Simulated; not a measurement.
# Pt3Lu, PBE: a self-consistent calculation at fixed positions

Program: an electronic-structure code (development build), plane waves with its own PAW datasets. The cell is strained, with displaced atoms. It was generated, and needn't be a real material.

## Input

Lengths are in Å, energies in eV and positions fractional. Keys for the starting density, mixing and convergence are left out.

```yaml
crystal:
  lattice:
    - [4.035658, -0.189868, -0.014567]
    - [-0.189868, 4.109308, 0.0385]
    - [-0.014567, 0.0385, 4.105041]
  atoms:
    - { symbol: Pt, position: [0.987443, 0.501734, 0.436078] }
    - { symbol: Pt, position: [0.529812, 0.973512, 0.541096] }
    - { symbol: Pt, position: [0.470444, 0.496627, 0.969324] }
    - { symbol: Lu, position: [0.030857, 0.007653, 0.959415] }
kpoints:
  mp_grid: { grid: [5, 5, 5], shift: [0.0, 0.5, 0.5] }
magnetization:
  spin_polarized: false
scf:
  occupations: { method: fermi_dirac }
  lower_state_search: "off"
hamiltonian:
  pseudopotentials: { kind: paw }
  xc: pbe
basis:
  ecutwfc: 420
```

## Result

- Free energy: -52304.5850 eV per cell, -13076.1462 eV per atom (its zero depends on the PAW datasets)
- Energy extrapolated to zero smearing: -52304.5383 eV per cell
- Valence electrons: 79
- k-points at the start of the run: 63
- Spin: not polarised

Electrons near each atom are the smooth valence density's integral over a sphere (radii in Å: Pt 1.40, Lu 1.40). The spheres may overlap, only waves up to 11 Å⁻¹ are summed, and the values aren't ionic charges.

| Atom | Electrons |
|---|---|
| Pt 1 | 17.04 |
| Pt 2 | 17.12 |
| Pt 3 | 17.11 |
| Lu 4 | 23.27 |

Long-wave Fourier components of the smooth valence density, as its integral over the cell times exp(-iG·r), in electrons:

| h k l | d, Å | Re | Im |
|---|---|---|---|
| 0 0 1 | 4.104 | 7.05 | 5.83 |
| 0 1 0 | 4.095 | 6.22 | 1.13 |
| 1 0 0 | 4.022 | 6.47 | -2.77 |
| 1 -1 0 | 3.013 | 6.75 | 2.09 |
| 0 1 1 | 2.926 | 5.48 | 6.30 |
| 1 0 -1 | 2.881 | 5.21 | -3.17 |
| 0 1 -1 | 2.873 | 5.79 | -11.8 |
| 1 0 1 | 2.865 | 7.22 | -12.1 |
| 1 1 0 | 2.745 | 5.65 | -2.30 |
| 1 -1 -1 | 2.450 | 39.3 | -9.57 |
| 1 -1 1 | 2.409 | 37.0 | 3.70 |
| 1 1 1 | 2.291 | 36.1 | 4.65 |
| 1 1 -1 | 2.273 | 35.2 | -7.31 |
| 0 0 2 | 2.052 | 27.8 | 10.3 |

This state isn't known to be the ground state.
